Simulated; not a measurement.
# Hg2CuHf, a composed functional: a self-consistent calculation at fixed positions

Program: an electronic-structure code (development build), plane waves with its own PAW datasets. The cell is strained, with displaced atoms. It was generated, and needn't be a real material.

## Input

Lengths are in Å, energies in eV and positions fractional. Keys for the starting density, mixing and convergence are left out.

```yaml
crystal:
  lattice:
    - [0.015626, 3.571151, 3.557648]
    - [3.562631, 0.012279, 3.560994]
    - [3.568647, 3.580513, 0.006263]
  atoms:
    - { symbol: Hg, position: [0.121479, 0.053479, 0.923791], spin: 0.0 }
    - { symbol: Hg, position: [0.849513, 0.605804, 0.753539], spin: 0.0 }
    - { symbol: Cu, position: [0.427443, 0.491729, 0.589933], spin: 1.0 }
    - { symbol: Hf, position: [0.165201, 0.344495, 0.199492], spin: 0.0 }
kpoints:
  mp_grid: { grid: [3, 3, 3], shift: [0, 0, 0] }
magnetization:
  spin_polarized: true
scf:
  occupations: { method: fermi_dirac, width: 0.0309 }
hamiltonian:
  pseudopotentials: { kind: paw }
  xc:
    exchange: pbe
    correlation: pbe
    exx: [{ coeff: 0.286, omega: 1.078 }, { coeff: 0.042 }]
basis:
  ecutwfc: 420
```

## Result

The hybrid ran on the mesh above. Its free energy and density were then corrected to a 5×5×5 mesh, by adding the change that a PBE run showed between the two meshes.

- Free energy: -49973.4505 eV per cell, -12493.3626 eV per atom (its zero depends on the PAW datasets)
- Valence electrons: 85
- k-points at the start of the run: 14
- Spin: collinear
- Total spin moment of the cell: about -0.1 μB

Electrons near each atom are the smooth valence density's integral over a sphere (radii in Å: Hg 1.40, Cu 1.40, Hf 1.40). The spheres may overlap, only waves up to 11 Å⁻¹ are summed, and the values aren't ionic charges. The spin moments are the program's own, from other spheres that don't overlap.

| Atom | Electrons | Spin moment, μB |
|---|---|---|
| Hg 1 | 18.99 | 0.00 |
| Hg 2 | 18.93 | 0.00 |
| Cu 3 | 18.60 | 0.00 |
| Hf 4 | 23.84 | -0.03 |

Long-wave Fourier components of the smooth valence density, as its integral over the cell times exp(-iG·r), in electrons:

| h k l | d, Å | Re | Im |
|---|---|---|---|
| 1 1 1 | 4.125 | -5.17 | -3.08 |
| 0 0 1 | 4.116 | 6.59 | 11.8 |
| 0 1 0 | 4.106 | -25.4 | -13.3 |
| 1 0 0 | 4.101 | 15.8 | -22.9 |
| 1 0 1 | 3.570 | 5.36 | -11.6 |
| 0 1 1 | 3.558 | 0.34 | -11.4 |
| 1 1 0 | 3.556 | -12.5 | -7.71 |
| 1 1 2 | 2.528 | 44.2 | 1.36 |
| 2 1 1 | 2.520 | 34.7 | 1.89 |
| 1 2 1 | 2.519 | 37.8 | -4.04 |
| 0 1 -1 | 2.518 | 33.6 | -3.47 |
| 1 -1 0 | 2.512 | 28.7 | 4.21 |
| 1 0 -1 | 2.512 | 33.7 | -1.28 |
| 2 1 2 | 2.156 | 8.55 | -2.72 |

This state isn't known to be the ground state.
